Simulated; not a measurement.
# Pr2Ti2S2O5, PBE: a self-consistent calculation at fixed positions

Program: an electronic-structure code (development build), plane waves with its own PAW datasets. The cell matches entry 7110442 of the Crystallography Open Database, at 1.003 times its volume per atom.

## Input

Lengths are in Å, energies in eV and positions fractional. Keys for the starting density, mixing and convergence are left out.

```yaml
crystal:
  lattice:
    - [0.0, 3.875213, 0.0]
    - [3.875213, 0.0, 0.0]
    - [1.937606, 1.937606, -11.530535]
  atoms:
    - { symbol: Pr, position: [0.33434, 0.33434, 0.33132] }
    - { symbol: Pr, position: [0.66566, 0.66566, 0.66868] }
    - { symbol: Ti, position: [0.07796, 0.07796, 0.84408] }
    - { symbol: Ti, position: [0.92204, 0.92204, 0.15592] }
    - { symbol: S, position: [0.20301, 0.20301, 0.59398] }
    - { symbol: S, position: [0.79699, 0.79699, 0.40602] }
    - { symbol: O, position: [0.5967, 0.0967, 0.8066] }
    - { symbol: O, position: [0.0967, 0.5967, 0.8066] }
    - { symbol: O, position: [0.4033, 0.9033, 0.1934] }
    - { symbol: O, position: [0.9033, 0.4033, 0.1934] }
    - { symbol: O, position: [0.0, 0.0, 0.0] }
kpoints:
  mp_grid: { grid: [5, 5, 2], shift: [0.5, 0.5, 0.0] }
magnetization:
  spin_polarized: false
scf:
  occupations: { method: fermi_dirac }
  lower_state_search: "off"
hamiltonian:
  pseudopotentials: { kind: paw }
  xc: pbe
basis:
  ecutwfc: 420
```

## Result

- Free energy: -23527.9687 eV per cell, -2138.9062 eV per atom (its zero depends on the PAW datasets)
- Energy extrapolated to zero smearing: -23527.4943 eV per cell
- Valence electrons: 92
- k-points at the start of the run: 18
- Spin: not polarised

Electrons near each atom are the smooth valence density's integral over a sphere (radii in Å: Pr 1.40, Ti 1.40, S 1.32, O 0.95). The spheres may overlap, only waves up to 11 Å⁻¹ are summed, and the values aren't ionic charges.

| Atom | Electrons |
|---|---|
| Pr 1 | 10.41 |
| Pr 2 | 10.41 |
| Ti 3 | 11.84 |
| Ti 4 | 11.84 |
| S 5 | 5.43 |
| S 6 | 5.43 |
| O 7 | 5.71 |
| O 8 | 5.71 |
| O 9 | 5.71 |
| O 10 | 5.71 |
| O 11 | 5.75 |

Long-wave Fourier components of the smooth valence density, as its integral over the cell times exp(-iG·r), in electrons:

| h k l | d, Å | Re | Im |
|---|---|---|---|
| 0 0 1 | 11.530 | 5.57 | 0.00 |
| 0 0 2 | 5.765 | -25.6 | 0.00 |
| 0 0 3 | 3.844 | -12.7 | 0.00 |
| 0 1 0 | 3.822 | 14.5 | 0.00 |
| 0 1 1 | 3.822 | 14.5 | 0.00 |
| 1 0 0 | 3.822 | 14.5 | 0.00 |
| 1 0 1 | 3.822 | 14.5 | 0.00 |
| 0 1 2 | 3.460 | 14.7 | 0.00 |
| 0 1 -1 | 3.460 | 14.7 | 0.00 |
| 1 0 2 | 3.460 | 14.7 | 0.00 |
| 1 0 -1 | 3.460 | 14.7 | 0.00 |
| 0 1 3 | 2.967 | -6.44 | 0.00 |
| 1 0 3 | 2.967 | -6.44 | 0.00 |
| 0 1 -2 | 2.967 | -6.44 | 0.00 |

This state isn't known to be the ground state.
